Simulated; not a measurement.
# Fe2In4S8, r2SCAN: a self-consistent calculation at fixed positions

Program: an electronic-structure code (development build), plane waves with its own PAW datasets. The cell is a slab in vacuum. It was generated, and needn't be a real material.

## Input

Lengths are in Å, energies in eV and positions fractional. Keys for the starting density, mixing and convergence are left out.

```yaml
crystal:
  lattice:
    - [7.66911, 0.0, 0.0]
    - [4.153711, -6.443137, 0.0]
    - [0.0, 0.0, 18.891529]
  atoms:
    - { symbol: Fe, position: [0.109587, 0.216532, 0.157214] }
    - { symbol: Fe, position: [0.574042, 0.510899, 0.231707] }
    - { symbol: In, position: [0.699342, 0.67294, 0.041667] }
    - { symbol: In, position: [0.657618, 0.167678, 0.027905] }
    - { symbol: In, position: [0.885158, 0.786917, 0.200366] }
    - { symbol: In, position: [0.172175, 0.672095, 0.022186] }
    - { symbol: S, position: [0.745357, 0.682782, 0.28697] }
    - { symbol: S, position: [0.968488, 0.531541, 0.12776] }
    - { symbol: S, position: [0.514543, 0.485459, 0.118215] }
    - { symbol: S, position: [0.539151, 0.97947, 0.117746] }
    - { symbol: S, position: [0.739799, 0.110078, 0.274017] }
    - { symbol: S, position: [0.972789, 0.021432, 0.118171] }
    - { symbol: S, position: [0.187661, 0.679989, 0.289482] }
    - { symbol: S, position: [0.228581, 0.132616, 0.283316] }
kpoints:
  mp_grid: { grid: [3, 3, 1], shift: [0.5, 0.5, 0.0] }
magnetization:
  spin_polarized: false
scf:
  occupations: { method: gaussian, width: 0.2914 }
  lower_state_search: "off"
hamiltonian:
  pseudopotentials: { kind: paw }
  xc: r2scan
basis:
  ecutwfc: 500
```

## Result

- Free energy: -38657.2470 eV per cell, -2761.2319 eV per atom (its zero depends on the PAW datasets)
- Energy extrapolated to zero smearing: -38656.8593 eV per cell
- Valence electrons: 132
- k-points at the start of the run: 5
- Spin: not polarised

Electrons near each atom are the smooth valence density's integral over a sphere (radii in Å: Fe 1.40, In 1.40, S 1.32). The spheres may overlap, only waves up to 11 Å⁻¹ are summed, and the values aren't ionic charges.

| Atom | Electrons |
|---|---|
| Fe 1 | 15.38 |
| Fe 2 | 15.09 |
| In 3 | 11.48 |
| In 4 | 11.34 |
| In 5 | 11.79 |
| In 6 | 11.24 |
| S 7 | 5.16 |
| S 8 | 5.74 |
| S 9 | 5.28 |
| S 10 | 5.28 |
| S 11 | 4.99 |
| S 12 | 5.26 |
| S 13 | 4.96 |
| S 14 | 4.83 |

Long-wave Fourier components of the smooth valence density, as its integral over the cell times exp(-iG·r), in electrons:

| h k l | d, Å | Re | Im |
|---|---|---|---|
| 0 0 1 | 18.892 | 64.0 | -87.6 |
| 0 0 2 | 9.446 | -16.2 | -51.1 |
| 1 1 0 | 6.732 | 2.80 | 3.39 |
| 1 0 0 | 6.446 | 4.28 | 18.7 |
| 0 1 0 | 6.443 | -10.7 | 10.3 |
| 1 1 1 | 6.342 | -5.09 | 6.50 |
| 1 1 -1 | 6.342 | 6.12 | 6.67 |
| 0 0 3 | 6.297 | -1.70 | 0.37 |
| 1 0 1 | 6.100 | 13.6 | 4.97 |
| 1 0 -1 | 6.100 | -9.24 | 15.6 |
| 0 1 1 | 6.098 | -0.02 | 12.3 |
| 0 1 -1 | 6.098 | -7.91 | -3.00 |
| 1 1 2 | 5.482 | -5.26 | 19.3 |
| 1 1 -2 | 5.482 | 5.92 | 7.92 |

This state isn't known to be the ground state.
